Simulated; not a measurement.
# PrS, PBE: a self-consistent calculation at fixed positions

Program: an electronic-structure code (development build), plane waves with its own PAW datasets. The cell is a known structure type with other elements put in, then strained and with its atoms displaced. It was generated, and needn't be a real material.

## Input

Lengths are in Å, energies in eV and positions fractional. Keys for the starting density, mixing and convergence are left out.

```yaml
crystal:
  lattice:
    - [0.005005, 2.864531, 2.855995]
    - [2.861226, -0.031677, 2.892677]
    - [2.848019, 2.888006, -0.018471]
  atoms:
    - { symbol: Pr, position: [0.474689, 0.519942, 0.506621] }
    - { symbol: S, position: [0.980071, 0.030873, 0.001319] }
kpoints:
  mp_grid: { grid: [6, 5, 5], shift: [0.0, 0.5, 0.5] }
magnetization:
  spin_polarized: false
scf:
  occupations: { method: fermi_dirac }
  lower_state_search: "off"
hamiltonian:
  pseudopotentials: { kind: paw }
  xc: pbe
basis:
  ecutwfc: 420
```

## Result

- Free energy: -7840.3944 eV per cell, -3920.1972 eV per atom (its zero depends on the PAW datasets)
- Energy extrapolated to zero smearing: -7840.1881 eV per cell
- Valence electrons: 19
- k-points at the start of the run: 76
- Spin: not polarised

Electrons near each atom are the smooth valence density's integral over a sphere (radii in Å: Pr 1.40, S 1.32). The spheres may overlap, only waves up to 11 Å⁻¹ are summed, and the values aren't ionic charges.

| Atom | Electrons |
|---|---|
| Pr 1 | 10.45 |
| S 2 | 5.44 |

Long-wave Fourier components of the smooth valence density, as its integral over the cell times exp(-iG·r), in electrons:

| h k l | d, Å | Re | Im |
|---|---|---|---|
| 0 1 0 | 3.352 | -3.34 | 0.20 |
| 0 0 1 | 3.331 | -3.30 | 0.24 |
| 1 1 1 | 3.304 | -3.29 | -0.19 |
| 1 0 0 | 3.296 | -3.21 | -0.62 |
| 1 0 1 | 2.892 | 7.74 | 0.91 |
| 1 1 0 | 2.883 | 7.74 | 0.01 |
| 0 1 1 | 2.852 | 7.48 | -1.35 |
| 0 1 -1 | 2.062 | 3.56 | -0.40 |
| 1 2 1 | 2.034 | 3.37 | -0.58 |
| 1 -1 0 | 2.033 | 3.28 | 0.99 |
| 1 1 2 | 2.028 | 3.39 | -0.20 |
| 2 1 1 | 2.022 | 3.34 | 0.42 |
| 1 0 -1 | 2.021 | 3.30 | 0.61 |
| 1 -1 1 | 1.753 | -1.18 | -0.27 |

This state isn't known to be the ground state.
